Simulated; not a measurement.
# AgY, a composed functional: a self-consistent calculation at fixed positions

Program: an electronic-structure code (development build), plane waves with its own PAW datasets. The cell matches entry 1509565 of the Crystallography Open Database, at 1.042 times its volume per atom.

## Input

Lengths are in Å, energies in eV and positions fractional. Keys for the starting density, mixing and convergence are left out.

```yaml
crystal:
  lattice:
    - [3.66855, 0.0, 0.0]
    - [0.0, 3.66855, 0.0]
    - [0.0, 0.0, 3.66855]
  atoms:
    - { symbol: Ag, position: [0.0, 0.0, 0.0] }
    - { symbol: "Y", position: [0.5, 0.5, 0.5] }
kpoints:
  mp_grid: { grid: [5, 5, 5], shift: [0.0, 0.0, 0.0] }
magnetization:
  spin_polarized: false
scf:
  occupations: { method: fermi_dirac }
  lower_state_search: "off"
hamiltonian:
  pseudopotentials: { kind: paw }
  xc: { exchange: r2scan, correlation: pbe }
basis:
  ecutwfc: 500
```

## Result

- Free energy: -11463.3341 eV per cell, -5731.6670 eV per atom (its zero depends on the PAW datasets)
- Energy extrapolated to zero smearing: -11463.3196 eV per cell
- Valence electrons: 30
- k-points at the start of the run: 10
- Spin: not polarised

Electrons near each atom are the smooth valence density's integral over a sphere (radii in Å: Ag 1.40, Y 1.40). The spheres may overlap, only waves up to 11 Å⁻¹ are summed, and the values aren't ionic charges.

| Atom | Electrons |
|---|---|
| Ag 1 | 18.12 |
| Y 2 | 8.73 |

Long-wave Fourier components of the smooth valence density, as its integral over the cell times exp(-iG·r), in electrons:

| h k l | d, Å | Re | Im |
|---|---|---|---|
| 0 0 1 | 3.669 | 8.05 | 0.00 |
| 0 1 0 | 3.669 | 8.05 | 0.00 |
| 1 0 0 | 3.669 | 8.05 | 0.00 |
| 0 1 1 | 2.594 | 15.5 | 0.00 |
| 0 1 -1 | 2.594 | 15.5 | 0.00 |
| 1 0 1 | 2.594 | 15.5 | 0.00 |
| 1 0 -1 | 2.594 | 15.5 | 0.00 |
| 1 1 0 | 2.594 | 15.5 | 0.00 |
| 1 -1 0 | 2.594 | 15.5 | 0.00 |
| 1 1 1 | 2.118 | 5.64 | 0.00 |
| 1 1 -1 | 2.118 | 5.64 | 0.00 |
| 1 -1 1 | 2.118 | 5.64 | 0.00 |
| 1 -1 -1 | 2.118 | 5.64 | 0.00 |
| 0 0 2 | 1.834 | 9.67 | 0.00 |

This state isn't known to be the ground state.
